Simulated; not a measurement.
# Ba2O2, r2SCAN: a self-consistent calculation at fixed positions

Program: an electronic-structure code (development build), plane waves with its own PAW datasets. The cell is a slab in vacuum. It was generated, and needn't be a real material.

## Input

Lengths are in Å, energies in eV and positions fractional. Keys for the starting density, mixing and convergence are left out.

```yaml
crystal:
  lattice:
    - [3.901686, 0.0, 0.0]
    - [-0.193711, 5.30881, 0.0]
    - [0.0, 0.0, 18.9256395]
  atoms:
    - { symbol: Ba, position: [0.175328, 0.228447, 0.44912617] }
    - { symbol: Ba, position: [0.726579, 0.786494, 0.55087383] }
    - { symbol: O, position: [0.29798, 0.787397, 0.45610921] }
    - { symbol: O, position: [0.757445, 0.286281, 0.55002529] }
kpoints:
  mp_grid: { grid: [5, 4, 1], shift: [0.0, 0.5, 0.0] }
magnetization:
  spin_polarized: false
scf:
  occupations: { method: fermi_dirac }
  lower_state_search: "off"
hamiltonian:
  pseudopotentials: { kind: paw }
  xc: r2scan
efield:
  axis: 3
  dipole_correction: true
basis:
  ecutwfc: 500
```

## Result

- Free energy: -13069.6065 eV per cell, -3267.4016 eV per atom (its zero depends on the PAW datasets)
- Energy extrapolated to zero smearing: -13069.6065 eV per cell
- Valence electrons: 32
- k-points at the start of the run: 10
- Spin: not polarised

Electrons near each atom are the smooth valence density's integral over a sphere (radii in Å: Ba 1.40, O 0.95). The spheres may overlap, only waves up to 11 Å⁻¹ are summed, and the values aren't ionic charges.

| Atom | Electrons |
|---|---|
| Ba 1 | 7.44 |
| Ba 2 | 7.42 |
| O 3 | 5.61 |
| O 4 | 5.57 |

Long-wave Fourier components of the smooth valence density, as its integral over the cell times exp(-iG·r), in electrons:

| h k l | d, Å | Re | Im |
|---|---|---|---|
| 0 0 1 | 18.926 | -29.9 | 0.24 |
| 0 0 2 | 9.463 | 24.2 | -0.41 |
| 0 0 3 | 6.309 | -16.2 | 0.44 |
| 0 1 0 | 5.309 | 2.42 | -0.16 |
| 0 1 1 | 5.112 | -2.77 | -0.53 |
| 0 1 -1 | 5.112 | -1.75 | 0.69 |
| 0 0 4 | 4.731 | 7.86 | -0.33 |
| 0 1 2 | 4.630 | 2.49 | 1.28 |
| 0 1 -2 | 4.630 | 1.17 | -1.01 |
| 0 1 3 | 4.062 | -1.50 | -1.95 |
| 0 1 -3 | 4.062 | -0.99 | 1.12 |
| 1 0 0 | 3.899 | 0.22 | 0.74 |
| 1 0 1 | 3.819 | -6.20 | -1.04 |
| 1 0 -1 | 3.819 | 5.86 | -0.23 |

This state isn't known to be the ground state.
